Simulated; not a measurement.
# Bi4MnSe7, PBE: a self-consistent calculation at fixed positions

Program: an electronic-structure code (development build), plane waves with its own PAW datasets. The cell is a known structure type with other elements put in, at an estimated volume. It was generated, and needn't be a real material.

## Input

Lengths are in Å, energies in eV and positions fractional. Keys for the starting density, mixing and convergence are left out.

```yaml
crystal:
  lattice:
    - [0.0, 4.134714, 0.0]
    - [6.725941, -2.067357, 0.0]
    - [3.138207, 0.0, -11.915539]
  atoms:
    - { symbol: Bi, position: [0.12159, 0.24318, 0.07234] }
    - { symbol: Bi, position: [0.87841, 0.75682, 0.92766] }
    - { symbol: Bi, position: [0.3212, 0.6424, 0.33743] }
    - { symbol: Bi, position: [0.6788, 0.3576, 0.66257] }
    - { symbol: Mn, position: [0.0, 0.0, 0.5] }
    - { symbol: Se, position: [0.969, 0.938, 0.3005] }
    - { symbol: Se, position: [0.031, 0.062, 0.6995] }
    - { symbol: Se, position: [0.2574, 0.5148, 0.8559] }
    - { symbol: Se, position: [0.7426, 0.4852, 0.1441] }
    - { symbol: Se, position: [0.351, 0.702, 0.5473] }
    - { symbol: Se, position: [0.649, 0.298, 0.4527] }
    - { symbol: Se, position: [0.5, 0.0, 0.0] }
kpoints:
  mp_grid: { grid: [5, 3, 2], shift: [0.0, 0.0, 0.5] }
magnetization:
  spin_polarized: false
scf:
  occupations: { method: fermi_dirac }
  lower_state_search: "off"
hamiltonian:
  pseudopotentials: { kind: paw }
  xc: pbe
basis:
  ecutwfc: 420
```

## Result

- Free energy: -91770.6789 eV per cell, -7647.5566 eV per atom (its zero depends on the PAW datasets)
- Energy extrapolated to zero smearing: -91770.5224 eV per cell
- Valence electrons: 187
- k-points at the start of the run: 15
- Spin: not polarised

Electrons near each atom are the smooth valence density's integral over a sphere (radii in Å: Bi 1.40, Mn 1.40, Se 1.40). The spheres may overlap, only waves up to 11 Å⁻¹ are summed, and the values aren't ionic charges.

| Atom | Electrons |
|---|---|
| Bi 1 | 12.65 |
| Bi 2 | 12.65 |
| Bi 3 | 12.67 |
| Bi 4 | 12.67 |
| Mn 5 | 14.03 |
| Se 6 | 14.98 |
| Se 7 | 14.98 |
| Se 8 | 14.93 |
| Se 9 | 14.93 |
| Se 10 | 14.94 |
| Se 11 | 14.94 |
| Se 12 | 14.99 |

Long-wave Fourier components of the smooth valence density, as its integral over the cell times exp(-iG·r), in electrons:

| h k l | d, Å | Re | Im |
|---|---|---|---|
| 0 0 1 | 11.915 | -8.53 | 0.00 |
| 0 1 0 | 6.504 | 2.78 | 0.00 |
| 0 1 1 | 6.440 | -1.93 | 0.00 |
| 0 0 2 | 5.958 | 25.6 | 0.00 |
| 0 1 -1 | 5.181 | -13.4 | 0.00 |
| 0 1 2 | 5.085 | -14.9 | 0.00 |
| 0 0 3 | 3.972 | 6.31 | 0.00 |
| 1 0 0 | 3.941 | 13.6 | 0.00 |
| 1 -1 0 | 3.941 | 13.6 | 0.00 |
| 0 1 -2 | 3.924 | 35.4 | 0.00 |
| 0 1 3 | 3.854 | -8.00 | 0.00 |
| 1 0 1 | 3.830 | 7.66 | 0.00 |
| 1 -1 -1 | 3.830 | 7.66 | 0.00 |
| 1 0 -1 | 3.658 | -11.0 | 0.00 |

This state isn't known to be the ground state.
